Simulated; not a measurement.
# F6MnRb2Na, r2SCAN +U: a self-consistent calculation at fixed positions

Program: an electronic-structure code (development build), plane waves with its own PAW datasets. The cell matches entry 1532271 of the Crystallography Open Database, at 0.979 times its volume per atom.

## Input

Lengths are in Å, energies in eV and positions fractional. Keys for the starting density, mixing and convergence are left out.

```yaml
crystal:
  lattice:
    - [-2.93679222, 2.93679222, 4.29968226]
    - [2.93679222, -2.93679222, 4.29968226]
    - [2.93679222, 2.93679222, -4.29968226]
  atoms:
    - { symbol: F, position: [0.231, 0.231, 0.0] }
    - { symbol: F, position: [0.769, 0.769, 0.0] }
    - { symbol: Mn, position: [0.0, 0.0, 0.0] }
    - { symbol: Rb, position: [0.75, 0.25, 0.5] }
    - { symbol: Rb, position: [0.25, 0.75, 0.5] }
    - { symbol: F, position: [0.221, 0.221, 0.442] }
    - { symbol: F, position: [0.221, 0.779, 0.0] }
    - { symbol: F, position: [0.779, 0.779, 0.558] }
    - { symbol: F, position: [0.779, 0.221, 0.0] }
    - { symbol: Na, position: [0.5, 0.5, 0.0] }
kpoints:
  mp_grid: { grid: [4, 4, 4], shift: [0.0, 0.0, 0.0] }
magnetization:
  spin_polarized: true
scf:
  occupations: { method: methfessel_paxton, width: 0.0268 }
hamiltonian:
  pseudopotentials: { kind: paw }
  xc: r2scan
  hubbard:
    projectors: all-electron-ortho-atomic
    sites: [{ species: Mn, l: d, u_eff: 6.74 }]
basis:
  ecutwfc: 500
```

## Result

- Free energy: -16817.5352 eV per cell, -1681.7535 eV per atom (its zero depends on the PAW datasets)
- Energy extrapolated to zero smearing: -16817.5352 eV per cell
- Valence electrons: 84
- k-points at the start of the run: 36 (the crystal's symmetry wasn't imposed)
- Spin: collinear
- Total spin moment of the cell: about 4.0 μB

Electrons near each atom are the smooth valence density's integral over a sphere (radii in Å: F 0.96, Mn 1.40, Rb 1.40, Na 1.40). The spheres may overlap, only waves up to 11 Å⁻¹ are summed, and the values aren't ionic charges. The spin moments are the program's own, from other spheres that don't overlap.

| Atom | Electrons | Spin moment, μB |
|---|---|---|
| F 1 | 6.77 | 0.05 |
| F 2 | 6.77 | 0.05 |
| Mn 3 | 15.63 | 3.33 |
| Rb 4 | 7.47 | 0.00 |
| Rb 5 | 7.47 | 0.00 |
| F 6 | 6.79 | -0.01 |
| F 7 | 6.79 | -0.01 |
| F 8 | 6.79 | -0.01 |
| F 9 | 6.79 | -0.01 |
| Na 10 | 8.37 | 0.00 |

Eigenvalues of the Hubbard occupation matrices (spin up; spin down):

- Mn 3 3d: 0.32 0.99 0.99 1.00 1.00; 0.05 0.05 0.06 0.13 0.18

Long-wave Fourier components of the smooth valence density, as the integral over the cell of the density times exp(-iG·r), in electrons:

| h k l | d, Å | Re | Im |
|---|---|---|---|
| 0 1 0 | 4.850 | 10.9 | 0.00 |
| 0 1 -1 | 4.850 | 10.9 | 0.00 |
| 1 0 0 | 4.850 | 10.9 | 0.00 |
| 1 0 -1 | 4.850 | 10.9 | 0.00 |
| 1 1 -1 | 4.300 | 20.4 | 0.00 |
| 0 0 1 | 4.153 | 21.1 | 0.00 |
| 1 -1 0 | 4.153 | 21.1 | 0.00 |
| 0 2 -1 | 2.987 | 14.9 | 0.00 |
| 1 1 0 | 2.987 | 14.9 | 0.00 |
| 1 1 -2 | 2.987 | 14.9 | 0.00 |
| 2 0 -1 | 2.987 | 14.9 | 0.00 |
| 1 -1 1 | 2.937 | 15.3 | 0.00 |
| 1 -1 -1 | 2.937 | 15.3 | 0.00 |
| 1 2 -2 | 2.576 | 3.04 | 0.00 |

This state isn't known to be the ground state.
